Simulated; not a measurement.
# MoMn3N, a composed functional: a self-consistent calculation at fixed positions

Program: an electronic-structure code (development build), plane waves with its own PAW datasets. The cell is a known structure type with other elements put in, at an estimated volume. It was generated, and needn't be a real material.

## Input

Lengths are in Å, energies in eV and positions fractional. Keys for the starting density, mixing and convergence are left out.

```yaml
crystal:
  lattice:
    - [4.00654, 0.0, 0.0]
    - [0.0, 4.00654, 0.0]
    - [0.0, 0.0, 4.00654]
  atoms:
    - { symbol: Mo, position: [0.0, 0.0, 0.0], spin: 2.0 }
    - { symbol: Mn, position: [0.0, 0.5, 0.5], spin: 4.5 }
    - { symbol: Mn, position: [0.5, 0.0, 0.5], spin: 4.5 }
    - { symbol: Mn, position: [0.5, 0.5, 0.0], spin: 4.5 }
    - { symbol: "N", position: [0.5, 0.5, 0.5], spin: 0.0 }
kpoints:
  mp_grid: { grid: [3, 3, 3], shift: [0, 0, 0] }
magnetization:
  spin_polarized: true
scf:
  occupations: { method: fermi_dirac }
hamiltonian:
  pseudopotentials: { kind: paw }
  xc: { preset: r2scan0, exx: 0.123 }
basis:
  ecutwfc: 500
```

## Result

The hybrid ran on the mesh above. Its free energy and density were then corrected to a 5×5×5 mesh, by adding the change that an r2SCAN run showed between the two meshes.

- Free energy: -17061.4269 eV per cell, -3412.2854 eV per atom (its zero depends on the PAW datasets)
- Valence electrons: 64
- k-points at the start of the run: 4
- Spin: collinear
- Total spin moment of the cell: about 7.7 μB

Electrons near each atom are the smooth valence density's integral over a sphere (radii in Å: Mo 1.40, Mn 1.40, N 1.02). The spheres may overlap, only waves up to 11 Å⁻¹ are summed, and the values aren't ionic charges. The spin moments are the program's own, from other spheres that don't overlap.

| Atom | Electrons | Spin moment, μB |
|---|---|---|
| Mo 1 | 12.50 | -1.83 |
| Mn 2 | 14.74 | 3.24 |
| Mn 3 | 14.74 | 3.24 |
| Mn 4 | 14.74 | 3.24 |
| N 5 | 5.13 | -0.14 |

Long-wave Fourier components of the smooth valence density, as its integral over the cell times exp(-iG·r), in electrons:

| h k l | d, Å | Re | Im |
|---|---|---|---|
| 0 0 1 | 4.006 | -6.11 | 0.00 |
| 0 1 0 | 4.006 | -6.11 | 0.00 |
| 1 0 0 | 4.006 | -6.11 | 0.00 |
| 0 1 1 | 2.833 | 0.37 | 0.00 |
| 0 1 -1 | 2.833 | 0.37 | 0.00 |
| 1 0 1 | 2.833 | 0.37 | 0.00 |
| 1 0 -1 | 2.833 | 0.37 | 0.00 |
| 1 1 0 | 2.833 | 0.37 | 0.00 |
| 1 -1 0 | 2.833 | 0.37 | 0.00 |
| 1 1 1 | 2.313 | 28.6 | 0.00 |
| 1 1 -1 | 2.313 | 28.6 | 0.00 |
| 1 -1 1 | 2.313 | 28.6 | 0.00 |
| 1 -1 -1 | 2.313 | 28.6 | 0.00 |
| 0 0 2 | 2.003 | 29.0 | 0.00 |

This state isn't known to be the ground state.
